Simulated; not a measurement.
# Eu2Si2K2S8, PBE: a self-consistent calculation at fixed positions

Program: an electronic-structure code (development build), plane waves with its own PAW datasets. The cell matches entry 4319634 of the Crystallography Open Database, at 1.016 times its volume per atom.

## Input

Lengths are in Å, energies in eV and positions fractional. Keys for the starting density, mixing and convergence are left out.

```yaml
crystal:
  lattice:
    - [6.458944, 0.0, 0.0]
    - [0.0, 6.615744, 0.0]
    - [-2.636307, 0.0, 8.196376]
  atoms:
    - { symbol: Eu, position: [0.27007, 0.21137, 0.44926] }
    - { symbol: Eu, position: [0.72993, 0.71137, 0.55074] }
    - { symbol: Si, position: [0.7165, 0.1785, 0.32] }
    - { symbol: Si, position: [0.2835, 0.6785, 0.68] }
    - { symbol: K, position: [0.2251, 0.1914, 0.934] }
    - { symbol: K, position: [0.7749, 0.6914, 0.066] }
    - { symbol: S, position: [0.4811, 0.9418, 0.7095] }
    - { symbol: S, position: [0.5189, 0.4418, 0.2905] }
    - { symbol: S, position: [0.5205, 0.4424, 0.7267] }
    - { symbol: S, position: [0.4795, 0.9424, 0.2733] }
    - { symbol: S, position: [0.9116, 0.1777, 0.1645] }
    - { symbol: S, position: [0.0884, 0.6777, 0.8355] }
    - { symbol: S, position: [0.0858, 0.6324, 0.4343] }
    - { symbol: S, position: [0.9142, 0.1324, 0.5657] }
kpoints:
  mp_grid: { grid: [3, 3, 3], shift: [0.0, 0.5, 0.0] }
magnetization:
  spin_polarized: false
scf:
  occupations: { method: fermi_dirac }
  lower_state_search: "off"
hamiltonian:
  pseudopotentials: { kind: paw }
  xc: pbe
basis:
  ecutwfc: 420
```

## Result

- Free energy: -29102.6070 eV per cell, -2078.7576 eV per atom (its zero depends on the PAW datasets)
- Energy extrapolated to zero smearing: -29101.7742 eV per cell
- Valence electrons: 108
- k-points at the start of the run: 10
- Spin: not polarised

Electrons near each atom are the smooth valence density's integral over a sphere (radii in Å: Eu 1.40, Si 1.40, K 1.40, S 1.32). The spheres may overlap, only waves up to 11 Å⁻¹ are summed, and the values aren't ionic charges.

| Atom | Electrons |
|---|---|
| Eu 1 | 14.67 |
| Eu 2 | 14.67 |
| Si 3 | 4.18 |
| Si 4 | 4.18 |
| K 5 | 7.81 |
| K 6 | 7.81 |
| S 7 | 5.46 |
| S 8 | 5.46 |
| S 9 | 5.44 |
| S 10 | 5.44 |
| S 11 | 5.44 |
| S 12 | 5.44 |
| S 13 | 5.43 |
| S 14 | 5.43 |

Long-wave Fourier components of the smooth valence density, as the integral over the cell of the density times exp(-iG·r), in electrons:

| h k l | d, Å | Re | Im |
|---|---|---|---|
| 0 0 1 | 8.196 | -25.9 | 0.00 |
| 1 0 0 | 6.149 | -5.20 | 0.00 |
| 1 0 -1 | 5.854 | 2.03 | 0.00 |
| 0 1 1 | 5.148 | -11.3 | -3.16 |
| 0 1 -1 | 5.148 | 11.3 | 3.16 |
| 1 1 0 | 4.504 | -24.7 | -5.94 |
| 1 -1 0 | 4.504 | 24.7 | -5.94 |
| 1 1 -1 | 4.384 | 10.2 | -0.91 |
| 1 -1 -1 | 4.384 | -10.2 | -0.91 |
| 1 0 1 | 4.324 | 8.55 | 0.00 |
| 0 0 2 | 4.098 | 12.5 | 0.00 |
| 1 0 -2 | 4.026 | -11.9 | 0.00 |
| 1 1 1 | 3.619 | 7.75 | -0.17 |
| 1 -1 1 | 3.619 | -7.75 | -0.17 |

This state isn't known to be the ground state. Spin polarisation was switched off, and a magnetic state may lie much lower.
